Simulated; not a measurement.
# PtGaMn, PBE with spin-orbit coupling: a self-consistent calculation at fixed positions

Program: an electronic-structure code (development build), plane waves with its own PAW datasets. The cell is a known structure type with other elements put in, then strained and with its atoms displaced. It was generated, and needn't be a real material.

## Input

Lengths are in Å, energies in eV and positions fractional. Keys for the starting density, mixing and convergence are left out.

```yaml
crystal:
  lattice:
    - [-0.037786, 2.823169, 2.764242]
    - [2.954744, -0.074265, 2.800721]
    - [2.964368, 2.869271, -0.083888]
  atoms:
    - { symbol: Pt, position: [0.229311, 0.30333, 0.224776] }
    - { symbol: Ga, position: [0.997267, 0.974113, 0.041198] }
    - { symbol: Mn, position: [0.511014, 0.498944, 0.498719], spin: 4.5, spin_axis: [0.71839, 0.69534, -0.02033] }
kpoints:
  mp_grid: { grid: [5, 5, 5], shift: [0.5, 0.0, 0.0] }
magnetization:
  noncollinear: true
  spin_orbit: true
scf:
  occupations: { method: fermi_dirac }
hamiltonian:
  pseudopotentials: { kind: paw_fr }
  xc: pbe
basis:
  ecutwfc: 420
```

## Result

- Free energy: -20239.8997 eV per cell, -6746.6332 eV per atom (its zero depends on the PAW datasets)
- Energy extrapolated to zero smearing: -20239.8579 eV per cell
- Valence electrons: 46
- k-points at the start of the run: 125
- Spin: spinor wavefunctions
- Total spin moment of the cell: about (2.5, -1.6, 1.5) μB

Electrons near each atom are the smooth valence density's integral over a sphere (radii in Å: Pt 1.40, Ga 1.40, Mn 1.40). The spheres may overlap, only waves up to 11 Å⁻¹ are summed, and the values aren't ionic charges. The spin moments are the program's own, under a smooth weight round each atom that overlaps its neighbours', so an atom can show some of a neighbour's spin and they needn't add up to the total.

| Atom | Electrons | Spin moment (x, y, z), μB |
|---|---|---|
| Pt 1 | 17.44 | 0.10, -0.06, 0.06 |
| Ga 2 | 12.50 | -0.04, 0.03, -0.02 |
| Mn 3 | 14.58 | 2.31, -1.49, 1.40 |

Long-wave Fourier components of the smooth valence density, as the integral over the cell of the density times exp(-iG·r), in electrons:

| h k l | d, Å | Re | Im |
|---|---|---|---|
| 0 0 1 | 3.396 | 0.16 | -14.5 |
| 0 1 0 | 3.381 | -5.56 | -9.80 |
| 1 0 0 | 3.320 | 0.15 | -10.8 |
| 1 1 1 | 3.264 | -0.88 | 11.5 |
| 0 1 1 | 2.978 | 8.70 | 1.20 |
| 1 0 1 | 2.881 | 8.70 | -5.73 |
| 1 1 0 | 2.822 | 8.55 | 3.03 |
| 1 -1 0 | 2.081 | 20.9 | 1.41 |
| 1 0 -1 | 2.066 | 21.3 | 1.16 |
| 1 1 2 | 2.060 | 21.0 | -1.98 |
| 0 1 -1 | 2.060 | 20.0 | -0.25 |
| 1 2 1 | 2.032 | 20.6 | -2.20 |
| 2 1 1 | 1.975 | 20.3 | -0.83 |
| 0 1 2 | 1.792 | -0.60 | 2.66 |

This state isn't known to be the ground state.
